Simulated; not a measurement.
# K2F6BNa, r2SCAN: a self-consistent calculation at fixed positions

Program: an electronic-structure code (development build), plane waves with its own PAW datasets. The cell is a slab in vacuum. It was generated, and needn't be a real material.

## Input

Lengths are in Å, energies in eV and positions fractional. Keys for the starting density, mixing and convergence are left out.

```yaml
crystal:
  lattice:
    - [5.81747, 0.0, 0.0]
    - [-3.030868, 5.082548, 0.0]
    - [0.0, 0.0, 15.961145]
  atoms:
    - { symbol: K, position: [0.629571, 0.364007, 0.105409] }
    - { symbol: K, position: [0.96174, 0.022244, 0.259379] }
    - { symbol: F, position: [0.135423, 0.348317, 0.102877] }
    - { symbol: F, position: [0.092817, 0.843116, 0.104153] }
    - { symbol: F, position: [0.466221, 0.048908, 0.256386] }
    - { symbol: F, position: [0.470766, 0.498028, 0.264079] }
    - { symbol: F, position: [0.959788, 0.501555, 0.253421] }
    - { symbol: F, position: [0.634996, 0.87333, 0.09603] }
    - { symbol: B, position: [0.979293, 0.036463, 0.028016] }
    - { symbol: Na, position: [0.297735, 0.674032, 0.18609] }
kpoints:
  mp_grid: { grid: [4, 4, 1], shift: [0.5, 0.5, 0.0] }
magnetization:
  spin_polarized: false
scf:
  occupations: { method: fermi_dirac, width: 0.0793 }
  lower_state_search: "off"
hamiltonian:
  pseudopotentials: { kind: paw }
  xc: r2scan
basis:
  ecutwfc: 500
```

## Result

- Free energy: -9587.0661 eV per cell, -958.7066 eV per atom (its zero depends on the PAW datasets)
- Energy extrapolated to zero smearing: -9586.9305 eV per cell
- Valence electrons: 72
- k-points at the start of the run: 8
- Spin: not polarised

Electrons near each atom are the smooth valence density's integral over a sphere (radii in Å: K 1.40, F 0.96, B 1.15, Na 1.40). The spheres may overlap, only waves up to 11 Å⁻¹ are summed, and the values aren't ionic charges.

| Atom | Electrons |
|---|---|
| K 1 | 7.80 |
| K 2 | 7.79 |
| F 3 | 6.63 |
| F 4 | 6.61 |
| F 5 | 6.53 |
| F 6 | 6.54 |
| F 7 | 6.56 |
| F 8 | 6.62 |
| B 9 | 1.82 |
| Na 10 | 8.74 |

Long-wave Fourier components of the smooth valence density, as its integral over the cell times exp(-iG·r), in electrons:

| h k l | d, Å | Re | Im |
|---|---|---|---|
| 0 0 1 | 15.961 | 28.3 | -56.1 |
| 0 0 2 | 7.981 | -23.9 | -31.3 |
| 0 0 3 | 5.320 | -10.7 | 3.17 |
| 1 -1 0 | 5.101 | -1.58 | 4.32 |
| 0 1 0 | 5.082 | -1.89 | 3.10 |
| 1 0 0 | 4.997 | 0.47 | -5.08 |
| 1 -1 1 | 4.859 | 3.20 | 5.84 |
| 1 -1 -1 | 4.859 | -3.04 | -0.63 |
| 0 1 1 | 4.843 | 3.43 | 5.60 |
| 0 1 -1 | 4.843 | -2.28 | -1.02 |
| 1 0 1 | 4.768 | -3.59 | -0.38 |
| 1 0 -1 | 4.768 | 7.06 | -2.55 |
| 1 -1 2 | 4.298 | 8.34 | 2.18 |
| 1 -1 -2 | 4.298 | 1.76 | -4.17 |

This state isn't known to be the ground state.
